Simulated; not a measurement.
# Ge2Ru2Yb, r2SCAN +U with spin-orbit coupling: a self-consistent calculation at fixed positions

Program: an electronic-structure code (development build), plane waves with its own PAW datasets. The cell matches entry 1538038 of the Crystallography Open Database, at 1.035 times its volume per atom.

## Input

Lengths are in Å, energies in eV and positions fractional. Keys for the starting density, mixing and convergence are left out.

```yaml
crystal:
  lattice:
    - [0.0, 4.25132, 0.0]
    - [4.25132, 0.0, 0.0]
    - [2.12566, 2.12566, -4.937621]
  atoms:
    - { symbol: Ge, position: [0.375, 0.375, 0.25] }
    - { symbol: Ge, position: [0.625, 0.625, 0.75] }
    - { symbol: Ru, position: [0.75, 0.25, 0.5] }
    - { symbol: Ru, position: [0.25, 0.75, 0.5] }
    - { symbol: Yb, position: [0.0, 0.0, 0.0] }
kpoints:
  mp_grid: { grid: [5, 5, 4], shift: [0.0, 0.0, 0.5] }
magnetization:
  noncollinear: true
  spin_orbit: true
scf:
  occupations: { method: fermi_dirac, width: 0.0384 }
hamiltonian:
  pseudopotentials: { kind: paw_fr }
  xc: r2scan
  hubbard:
    projectors: all-electron-ortho-atomic
    sites: [{ species: Ru, l: d, u_eff: 2.41 }]
basis:
  ecutwfc: 500
```

## Result

- Free energy: -34149.4149 eV per cell, -6829.8830 eV per atom (its zero depends on the PAW datasets)
- Energy extrapolated to zero smearing: -34149.3933 eV per cell
- Valence electrons: 84
- k-points at the start of the run: 30
- Spin: spinor wavefunctions, with every site's spin moment under 0.01 μB

Electrons near each atom are the smooth valence density's integral over a sphere (radii in Å: Ge 1.40, Ru 1.40, Yb 1.40). The spheres may overlap, only waves up to 11 Å⁻¹ are summed, and the values aren't ionic charges.

| Atom | Electrons |
|---|---|
| Ge 1 | 13.47 |
| Ge 2 | 13.47 |
| Ru 3 | 15.39 |
| Ru 4 | 15.39 |
| Yb 5 | 21.88 |

Eigenvalues of the Hubbard occupation matrices (spin and orbital together):

- Ru 3 4d: 0.65 0.65 0.75 0.75 0.76 0.76 0.82 0.82 0.83 0.83
- Ru 4 4d: 0.65 0.65 0.75 0.75 0.76 0.76 0.82 0.82 0.83 0.83

Long-wave Fourier components of the smooth valence density, as its integral over the cell times exp(-iG·r), in electrons:

| h k l | d, Å | Re | Im |
|---|---|---|---|
| 0 0 1 | 4.938 | -6.21 | 0.00 |
| 0 1 0 | 3.905 | 3.11 | 0.00 |
| 0 1 1 | 3.905 | 3.11 | 0.00 |
| 1 0 0 | 3.905 | 3.11 | 0.00 |
| 1 0 1 | 3.905 | 3.11 | 0.00 |
| 1 1 1 | 3.006 | 16.3 | 0.00 |
| 1 -1 0 | 3.006 | 16.3 | 0.00 |
| 0 1 2 | 2.603 | 27.5 | 0.00 |
| 0 1 -1 | 2.603 | 27.5 | 0.00 |
| 1 0 2 | 2.603 | 27.5 | 0.00 |
| 1 0 -1 | 2.603 | 27.5 | 0.00 |
| 1 1 0 | 2.568 | 31.3 | 0.00 |
| 1 1 2 | 2.568 | 31.3 | 0.00 |
| 1 -1 1 | 2.568 | 31.3 | 0.00 |

A later search on this cell and these settings reached a lower state, so the state above isn't the ground state.
